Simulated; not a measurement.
# ReHf7O16, PBEsol +U: a self-consistent calculation at fixed positions

Program: an electronic-structure code (development build), plane waves with its own PAW datasets. The cell is a crystal's, with a point defect. It was generated, and needn't be a real material.

## Input

Lengths are in Å, energies in eV and positions fractional. Keys for the starting density, mixing and convergence are left out.

```yaml
crystal:
  lattice:
    - [0.0, 5.08771587, 5.08771587]
    - [5.08771587, 0.0, 5.08771587]
    - [5.08771587, 5.08771587, 0.0]
  atoms:
    - { symbol: Re, position: [0.0, 0.0, 0.0], spin: 3.0 }
    - { symbol: Hf, position: [0.0, 0.0, 0.5] }
    - { symbol: Hf, position: [0.0, 0.5, 0.0] }
    - { symbol: Hf, position: [0.0, 0.5, 0.5] }
    - { symbol: Hf, position: [0.5, 0.0, 0.0] }
    - { symbol: Hf, position: [0.5, 0.0, 0.5] }
    - { symbol: Hf, position: [0.5, 0.5, 0.0] }
    - { symbol: Hf, position: [0.5, 0.5, 0.5] }
    - { symbol: O, position: [0.125, 0.125, 0.125] }
    - { symbol: O, position: [0.125, 0.125, 0.625] }
    - { symbol: O, position: [0.125, 0.625, 0.125] }
    - { symbol: O, position: [0.125, 0.625, 0.625] }
    - { symbol: O, position: [0.625, 0.125, 0.125] }
    - { symbol: O, position: [0.625, 0.125, 0.625] }
    - { symbol: O, position: [0.625, 0.625, 0.125] }
    - { symbol: O, position: [0.625, 0.625, 0.625] }
    - { symbol: O, position: [0.375, 0.375, 0.375] }
    - { symbol: O, position: [0.375, 0.375, 0.875] }
    - { symbol: O, position: [0.375, 0.875, 0.375] }
    - { symbol: O, position: [0.375, 0.875, 0.875] }
    - { symbol: O, position: [0.875, 0.375, 0.375] }
    - { symbol: O, position: [0.875, 0.375, 0.875] }
    - { symbol: O, position: [0.875, 0.875, 0.375] }
    - { symbol: O, position: [0.875, 0.875, 0.875] }
kpoints:
  mp_grid: { grid: [3, 3, 3], shift: [0.0, 0.0, 0.0] }
magnetization:
  spin_polarized: true
scf:
  occupations: { method: fermi_dirac }
hamiltonian:
  pseudopotentials: { kind: paw }
  xc: pbesol
  hubbard:
    projectors: all-electron-ortho-atomic
    sites: [{ species: Re, l: d, u_eff: 5.51 }]
basis:
  ecutwfc: 420
```

## Result

- Free energy: -128927.3526 eV per cell, -5371.9730 eV per atom (its zero depends on the PAW datasets)
- Energy extrapolated to zero smearing: -128927.3526 eV per cell
- Valence electrons: 293
- k-points at the start of the run: 14 (the crystal's symmetry wasn't imposed)
- Spin: collinear

Electrons near each atom are the smooth valence density's integral over a sphere (radii in Å: Re 1.40, Hf 1.40, O 0.95). The spheres may overlap, only waves up to 11 Å⁻¹ are summed, and the values aren't ionic charges. The spin moments are the program's own, from other spheres that don't overlap.

| Atom | Electrons | Spin moment, μB |
|---|---|---|
| Re 1 | 13.36 | 0.66 |
| Hf 2 | 24.14 | 0.00 |
| Hf 3 | 24.13 | 0.00 |
| Hf 4 | 24.14 | 0.00 |
| Hf 5 | 24.14 | 0.00 |
| Hf 6 | 24.13 | 0.00 |
| Hf 7 | 24.14 | 0.00 |
| Hf 8 | 24.13 | 0.00 |
| O 9 | 5.76 | 0.00 |
| O 10 | 5.76 | 0.00 |
| O 11 | 5.76 | 0.00 |
| O 12 | 5.79 | 0.00 |
| O 13 | 5.76 | 0.00 |
| O 14 | 5.79 | 0.00 |
| O 15 | 5.79 | 0.00 |
| O 16 | 5.79 | 0.00 |
| O 17 | 5.79 | 0.00 |
| O 18 | 5.79 | 0.00 |
| O 19 | 5.79 | 0.00 |
| O 20 | 5.76 | 0.00 |
| O 21 | 5.79 | 0.00 |
| O 22 | 5.76 | 0.00 |
| O 23 | 5.76 | 0.00 |
| O 24 | 5.76 | 0.00 |

Eigenvalues of the Hubbard occupation matrices (spin up; spin down):

- Re 1 5d: 0.32 0.34 0.34 0.99 0.99; 0.10 0.28 0.30 0.30 0.99

Long-wave Fourier components of the smooth valence density, as its integral over the cell times exp(-iG·r), in electrons:

| h k l | d, Å | Re | Im |
|---|---|---|---|
| 0 0 1 | 5.875 | -10.4 | 0.00 |
| 0 1 0 | 5.875 | -10.4 | 0.00 |
| 1 0 0 | 5.875 | -10.4 | 0.00 |
| 1 1 1 | 5.875 | -10.4 | 0.00 |
| 0 1 1 | 5.088 | -10.2 | 0.00 |
| 1 0 1 | 5.088 | -10.2 | 0.00 |
| 1 1 0 | 5.088 | -10.2 | 0.00 |
| 0 1 -1 | 3.598 | -9.72 | 0.00 |
| 1 0 -1 | 3.598 | -9.84 | 0.00 |
| 1 1 2 | 3.598 | -9.72 | 0.00 |
| 1 2 1 | 3.598 | -9.84 | 0.00 |
| 1 -1 0 | 3.598 | -9.72 | 0.00 |
| 2 1 1 | 3.598 | -9.72 | 0.00 |
| 0 1 2 | 3.068 | -9.34 | 0.00 |

This state isn't known to be the ground state.
